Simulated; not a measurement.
# Ge2Pb4O10, r2SCAN: a self-consistent calculation at fixed positions

Program: an electronic-structure code (development build), plane waves with its own PAW datasets. The cell is a known structure type with other elements put in, at an estimated volume. It was generated, and needn't be a real material.

## Input

Lengths are in Å, energies in eV and positions fractional. Keys for the starting density, mixing and convergence are left out.

```yaml
crystal:
  lattice:
    - [0.0, 5.783326, 0.0]
    - [7.132735, -2.891663, 0.0]
    - [3.098481, 0.0, -6.575661]
  atoms:
    - { symbol: Ge, position: [0.1715, 0.343, 0.347] }
    - { symbol: Ge, position: [0.8285, 0.657, 0.653] }
    - { symbol: Pb, position: [0.5235, 0.047, 0.734] }
    - { symbol: Pb, position: [0.4765, 0.953, 0.266] }
    - { symbol: O, position: [0.4026, 0.3304, 0.2191] }
    - { symbol: O, position: [0.0722, 0.6696, 0.7809] }
    - { symbol: O, position: [0.5974, 0.6696, 0.7809] }
    - { symbol: O, position: [0.9278, 0.3304, 0.2191] }
    - { symbol: O, position: [0.2838, 0.5676, 0.3703] }
    - { symbol: O, position: [0.7162, 0.4324, 0.6297] }
    - { symbol: O, position: [0.25, 0.0, 0.0] }
    - { symbol: O, position: [0.75, 0.0, 0.0] }
    - { symbol: Pb, position: [0.1435, 0.287, 0.8925] }
    - { symbol: Pb, position: [0.8565, 0.713, 0.1075] }
    - { symbol: O, position: [0.0718, 0.1436, 0.5793] }
    - { symbol: O, position: [0.9282, 0.8564, 0.4207] }
kpoints:
  mp_grid: { grid: [4, 3, 3], shift: [0.5, 0.0, 0.5] }
magnetization:
  spin_polarized: false
scf:
  occupations: { method: gaussian, width: 0.0191 }
  lower_state_search: "off"
hamiltonian:
  pseudopotentials: { kind: paw }
  xc: r2scan
basis:
  ecutwfc: 500
```

## Result

- Free energy: -61963.0115 eV per cell, -3872.6882 eV per atom (its zero depends on the PAW datasets)
- Energy extrapolated to zero smearing: -61963.0083 eV per cell
- Valence electrons: 144
- k-points at the start of the run: 18
- Spin: not polarised

Electrons near each atom are the smooth valence density's integral over a sphere (radii in Å: Ge 1.40, Pb 1.40, O 0.95). The spheres may overlap, only waves up to 11 Å⁻¹ are summed, and the values aren't ionic charges.

| Atom | Electrons |
|---|---|
| Ge 1 | 16.01 |
| Ge 2 | 16.01 |
| Pb 3 | 11.74 |
| Pb 4 | 11.74 |
| O 5 | 5.66 |
| O 6 | 5.66 |
| O 7 | 5.66 |
| O 8 | 5.66 |
| O 9 | 5.71 |
| O 10 | 5.71 |
| O 11 | 5.62 |
| O 12 | 5.62 |
| Pb 13 | 11.68 |
| Pb 14 | 11.68 |
| O 15 | 5.65 |
| O 16 | 5.65 |

Long-wave Fourier components of the smooth valence density, as its integral over the cell times exp(-iG·r), in electrons:

| h k l | d, Å | Re | Im |
|---|---|---|---|
| 0 0 1 | 6.576 | -0.49 | 0.00 |
| 0 1 0 | 6.452 | 0.16 | 0.00 |
| 0 1 1 | 6.080 | 3.41 | 0.00 |
| 1 0 0 | 5.278 | 11.7 | 0.00 |
| 1 -1 0 | 5.278 | 11.7 | 0.00 |
| 1 0 1 | 4.518 | -17.3 | 0.00 |
| 1 -1 -1 | 4.518 | -17.3 | 0.00 |
| 0 1 -1 | 3.856 | 19.7 | 0.00 |
| 1 0 -1 | 3.805 | 14.0 | 0.00 |
| 1 -1 1 | 3.805 | 14.0 | 0.00 |
| 0 1 2 | 3.619 | 23.9 | 0.00 |
| 1 1 1 | 3.605 | 4.01 | 0.00 |
| 1 -2 -1 | 3.605 | 4.01 | 0.00 |
| 0 2 1 | 3.557 | 32.4 | 0.00 |

This state isn't known to be the ground state.
